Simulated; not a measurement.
# Si2ThOs2, PBEsol with spin-orbit coupling: a self-consistent calculation at fixed positions

Program: an electronic-structure code (development build), plane waves with its own PAW datasets. The cell is a known structure type with other elements put in, at an estimated volume. It was generated, and needn't be a real material.

## Input

Lengths are in Å, energies in eV and positions fractional. Keys for the starting density, mixing and convergence are left out.

```yaml
crystal:
  lattice:
    - [0.0, 4.195274, 0.0]
    - [4.195274, 0.0, 0.0]
    - [2.097637, 2.097637, -4.894486]
  atoms:
    - { symbol: Si, position: [0.375, 0.375, 0.25] }
    - { symbol: Si, position: [0.625, 0.625, 0.75] }
    - { symbol: Th, position: [0.0, 0.0, 0.0] }
    - { symbol: Os, position: [0.75, 0.25, 0.5] }
    - { symbol: Os, position: [0.25, 0.75, 0.5] }
kpoints:
  mp_grid: { grid: [5, 5, 4], shift: [0.0, 0.0, 0.5] }
magnetization:
  noncollinear: true
  spin_orbit: true
scf:
  occupations: { method: fermi_dirac, width: 0.0164 }
hamiltonian:
  pseudopotentials: { kind: paw_fr }
  xc: pbesol
basis:
  ecutwfc: 420
```

## Result

- Free energy: -36934.1699 eV per cell, -7386.8340 eV per atom (its zero depends on the PAW datasets)
- Energy extrapolated to zero smearing: -36934.1681 eV per cell
- Valence electrons: 52
- k-points at the start of the run: 30
- Spin: spinor wavefunctions, with every site's spin moment under 0.01 μB

Electrons near each atom are the smooth valence density's integral over a sphere (radii in Å: Si 1.40, Th 1.40, Os 1.40). The spheres may overlap, only waves up to 11 Å⁻¹ are summed, and the values aren't ionic charges.

| Atom | Electrons |
|---|---|
| Si 1 | 4.05 |
| Si 2 | 4.05 |
| Th 3 | 8.56 |
| Os 4 | 15.12 |
| Os 5 | 15.12 |

Long-wave Fourier components of the smooth valence density, as its integral over the cell times exp(-iG·r), in electrons:

| h k l | d, Å | Re | Im |
|---|---|---|---|
| 0 0 1 | 4.894 | -18.1 | 0.00 |
| 0 1 0 | 3.856 | 3.20 | 0.00 |
| 0 1 1 | 3.856 | 3.20 | 0.00 |
| 1 0 0 | 3.856 | 3.20 | 0.00 |
| 1 0 1 | 3.856 | 3.20 | 0.00 |
| 1 1 1 | 2.966 | -12.2 | 0.00 |
| 1 -1 0 | 2.966 | -12.2 | 0.00 |
| 0 1 2 | 2.576 | 3.54 | 0.00 |
| 0 1 -1 | 2.576 | 3.54 | 0.00 |
| 1 0 2 | 2.576 | 3.54 | 0.00 |
| 1 0 -1 | 2.576 | 3.54 | 0.00 |
| 1 1 0 | 2.537 | 17.4 | 0.00 |
| 1 1 2 | 2.537 | 17.4 | 0.00 |
| 1 -1 1 | 2.537 | 17.4 | 0.00 |

This state isn't known to be the ground state.
